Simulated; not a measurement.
# CoO3Y, r2SCAN: a self-consistent calculation at fixed positions

Program: an electronic-structure code (development build), plane waves with its own PAW datasets. The cell is a known structure type with other elements put in, at an estimated volume. It was generated, and needn't be a real material.

## Input

Lengths are in Å, energies in eV and positions fractional. Keys for the starting density, mixing and convergence are left out.

```yaml
crystal:
  lattice:
    - [3.91050074, 0.0, 0.0]
    - [0.0, 3.91050074, 0.0]
    - [0.0, 0.0, 3.91050074]
  atoms:
    - { symbol: Co, position: [0.0, 0.0, 0.0], spin: 3.0 }
    - { symbol: O, position: [0.5, 0.0, 0.0] }
    - { symbol: O, position: [0.0, 0.5, 0.0] }
    - { symbol: O, position: [0.0, 0.0, 0.5] }
    - { symbol: "Y", position: [0.5, 0.5, 0.5] }
kpoints:
  mp_grid: { grid: [5, 5, 5], shift: [0.5, 0.5, 0.5] }
magnetization:
  spin_polarized: true
scf:
  occupations: { method: fermi_dirac, width: 0.0326 }
hamiltonian:
  pseudopotentials: { kind: paw }
  xc: r2scan
basis:
  ecutwfc: 500
```

## Result

- Free energy: -10700.4100 eV per cell, -2140.0820 eV per atom (its zero depends on the PAW datasets)
- Energy extrapolated to zero smearing: -10700.4082 eV per cell
- Valence electrons: 46
- k-points at the start of the run: 63 (the crystal's symmetry wasn't imposed)
- Spin: collinear
- Total spin moment of the cell: about 2.0 μB

Electrons near each atom are the smooth valence density's integral over a sphere (radii in Å: Co 1.39, O 0.95, Y 1.40). The spheres may overlap, only waves up to 11 Å⁻¹ are summed, and the values aren't ionic charges. The spin moments are the program's own, from other spheres that don't overlap.

| Atom | Electrons | Spin moment, μB |
|---|---|---|
| Co 1 | 17.36 | 1.88 |
| O 2 | 5.68 | 0.00 |
| O 3 | 5.68 | 0.00 |
| O 4 | 5.68 | 0.00 |
| Y 5 | 8.46 | 0.00 |

Long-wave Fourier components of the smooth valence density, as its integral over the cell times exp(-iG·r), in electrons:

| h k l | d, Å | Re | Im |
|---|---|---|---|
| 0 0 1 | 3.910 | 12.4 | 0.00 |
| 0 1 0 | 3.910 | 12.4 | 0.00 |
| 1 0 0 | 3.910 | 12.4 | 0.00 |
| 0 1 1 | 2.765 | 12.2 | 0.00 |
| 0 1 -1 | 2.765 | 12.3 | 0.00 |
| 1 0 1 | 2.765 | 12.3 | 0.00 |
| 1 0 -1 | 2.765 | 12.2 | 0.00 |
| 1 1 0 | 2.765 | 12.2 | 0.00 |
| 1 -1 0 | 2.765 | 12.3 | 0.00 |
| 1 1 1 | 2.258 | -3.64 | 0.00 |
| 1 1 -1 | 2.258 | -3.64 | 0.00 |
| 1 -1 1 | 2.258 | -3.61 | 0.00 |
| 1 -1 -1 | 2.258 | -3.64 | 0.00 |
| 0 0 2 | 1.955 | 20.8 | 0.00 |

This state isn't known to be the ground state.
